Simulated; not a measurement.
# Cu4Cl8H4, a composed functional: a self-consistent calculation at fixed positions

Program: an electronic-structure code (development build), plane waves with its own PAW datasets. The cell is a known structure type with other elements put in, at an estimated volume. It was generated, and needn't be a real material.

## Input

Lengths are in Å, energies in eV and positions fractional. Keys for the starting density, mixing and convergence are left out.

```yaml
crystal:
  lattice:
    - [6.09105187, 0.0, 0.0]
    - [3.04552644, -5.85883971, 0.0]
    - [0.59646545, 0.0, -9.70210911]
  atoms:
    - { symbol: Cu, position: [0.32971, 0.73732, 0.42199] }
    - { symbol: Cu, position: [0.93297, 0.73732, 0.07801] }
    - { symbol: Cu, position: [0.67029, 0.26268, 0.57801] }
    - { symbol: Cu, position: [0.06703, 0.26268, 0.92199] }
    - { symbol: Cl, position: [0.96452, 0.77844, 0.41871] }
    - { symbol: Cl, position: [0.25704, 0.77844, 0.08129] }
    - { symbol: Cl, position: [0.03548, 0.22156, 0.58129] }
    - { symbol: Cl, position: [0.74296, 0.22156, 0.91871] }
    - { symbol: Cl, position: [0.43754, 0.63738, 0.643] }
    - { symbol: Cl, position: [0.92508, 0.63738, 0.857] }
    - { symbol: Cl, position: [0.56246, 0.36262, 0.357] }
    - { symbol: Cl, position: [0.07492, 0.36262, 0.143] }
    - { symbol: H, position: [0.418, 0.88, 0.367] }
    - { symbol: H, position: [0.702, 0.88, 0.133] }
    - { symbol: H, position: [0.582, 0.12, 0.633] }
    - { symbol: H, position: [0.298, 0.12, 0.867] }
kpoints:
  mp_grid: { grid: [4, 3, 2], shift: [0.5, 0.5, 0.0] }
magnetization:
  spin_polarized: false
scf:
  occupations: { method: gaussian, width: 0.2168 }
  lower_state_search: "off"
hamiltonian:
  pseudopotentials: { kind: paw }
  xc: { exchange: r2scan, correlation: pbe }
basis:
  ecutwfc: 500
```

## Result

- Free energy: -35253.3779 eV per cell, -2203.3361 eV per atom (its zero depends on the PAW datasets)
- Energy extrapolated to zero smearing: -35253.2766 eV per cell
- Valence electrons: 136
- k-points at the start of the run: 12
- Spin: not polarised

Electrons near each atom are the smooth valence density's integral over a sphere (radii in Å: Cu 1.40, Cl 1.28, H 0.66). The spheres may overlap, only waves up to 11 Å⁻¹ are summed, and the values aren't ionic charges.

| Atom | Electrons |
|---|---|
| Cu 1 | 18.88 |
| Cu 2 | 18.88 |
| Cu 3 | 18.88 |
| Cu 4 | 18.88 |
| Cl 5 | 6.21 |
| Cl 6 | 6.21 |
| Cl 7 | 6.21 |
| Cl 8 | 6.21 |
| Cl 9 | 6.23 |
| Cl 10 | 6.23 |
| Cl 11 | 6.23 |
| Cl 12 | 6.23 |
| H 13 | 0.69 |
| H 14 | 0.69 |
| H 15 | 0.69 |
| H 16 | 0.69 |

Long-wave Fourier components of the smooth valence density, as its integral over the cell times exp(-iG·r), in electrons:

| h k l | d, Å | Re | Im |
|---|---|---|---|
| 0 1 0 | 5.859 | -14.1 | 0.00 |
| 1 0 0 | 5.396 | 23.1 | 0.00 |
| 1 1 0 | 5.396 | 23.1 | 0.00 |
| 0 1 1 | 5.015 | 30.8 | 0.00 |
| 0 1 -1 | 5.015 | -30.8 | 0.00 |
| 0 0 2 | 4.851 | 43.5 | 0.00 |
| 1 0 1 | 4.829 | 32.8 | 0.00 |
| 1 1 1 | 4.829 | -32.8 | 0.00 |
| 1 1 -1 | 4.611 | -55.2 | 0.00 |
| 1 0 -1 | 4.611 | 55.2 | 0.00 |
| 0 1 2 | 3.736 | 1.37 | 0.00 |
| 0 1 -2 | 3.736 | 1.37 | 0.00 |
| 1 0 2 | 3.709 | 31.0 | 0.00 |
| 1 1 2 | 3.709 | 31.0 | 0.00 |

This state isn't known to be the ground state.
